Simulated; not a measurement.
# Mg2Sb2Sr, PBE: a self-consistent calculation at fixed positions

Program: an electronic-structure code (development build), plane waves with its own PAW datasets. The cell is strained, with displaced atoms. It was generated, and needn't be a real material.

## Input

Lengths are in Å, energies in eV and positions fractional. Keys for the starting density, mixing and convergence are left out.

```yaml
crystal:
  lattice:
    - [4.748458, -0.022569, -0.016217]
    - [-2.393774, 4.101008, -0.012912]
    - [-0.027017, -0.040436, 7.834764]
  atoms:
    - { symbol: Mg, position: [0.451567, 0.773158, 0.618287] }
    - { symbol: Mg, position: [0.612145, 0.330442, 0.364859] }
    - { symbol: Sb, position: [0.394749, 0.731808, 0.270396] }
    - { symbol: Sb, position: [0.666923, 0.368315, 0.763163] }
    - { symbol: Sr, position: [0.130256, 0.056829, 0.969408] }
kpoints:
  mp_grid: { grid: [5, 5, 3], shift: [0.5, 0.5, 0.0] }
magnetization:
  spin_polarized: false
scf:
  occupations: { method: fermi_dirac }
  lower_state_search: "off"
hamiltonian:
  pseudopotentials: { kind: paw }
  xc: pbe
basis:
  ecutwfc: 420
```

## Result

- Free energy: -20363.1459 eV per cell, -4072.6292 eV per atom (its zero depends on the PAW datasets)
- Energy extrapolated to zero smearing: -20363.1454 eV per cell
- Valence electrons: 60
- k-points at the start of the run: 38
- Spin: not polarised

Electrons near each atom are the smooth valence density's integral over a sphere (radii in Å: Mg 1.40, Sb 1.40, Sr 1.40). The spheres may overlap, only waves up to 11 Å⁻¹ are summed, and the values aren't ionic charges.

| Atom | Electrons |
|---|---|
| Mg 1 | 8.94 |
| Mg 2 | 8.95 |
| Sb 3 | 13.31 |
| Sb 4 | 13.35 |
| Sr 5 | 8.10 |

Long-wave Fourier components of the smooth valence density, as its integral over the cell times exp(-iG·r), in electrons:

| h k l | d, Å | Re | Im |
|---|---|---|---|
| 0 0 1 | 7.834 | -5.15 | 1.01 |
| 1 -1 0 | 4.124 | -8.65 | -4.56 |
| 0 1 0 | 4.089 | -5.66 | 1.61 |
| 1 0 0 | 4.089 | -23.8 | 1.05 |
| 0 0 2 | 3.917 | -16.0 | 6.79 |
| 1 -1 -1 | 3.650 | -0.04 | -6.68 |
| 1 -1 1 | 3.648 | 17.7 | -2.47 |
| 1 0 -1 | 3.642 | 22.7 | -7.14 |
| 0 1 -1 | 3.641 | -1.73 | -3.74 |
| 0 1 1 | 3.610 | 14.3 | -6.31 |
| 1 0 1 | 3.609 | 4.45 | -0.95 |
| 1 0 -2 | 2.845 | 18.7 | -5.84 |
| 0 1 -2 | 2.844 | -1.39 | 1.96 |
| 1 -1 -2 | 2.841 | -2.81 | -0.97 |

This state isn't known to be the ground state.
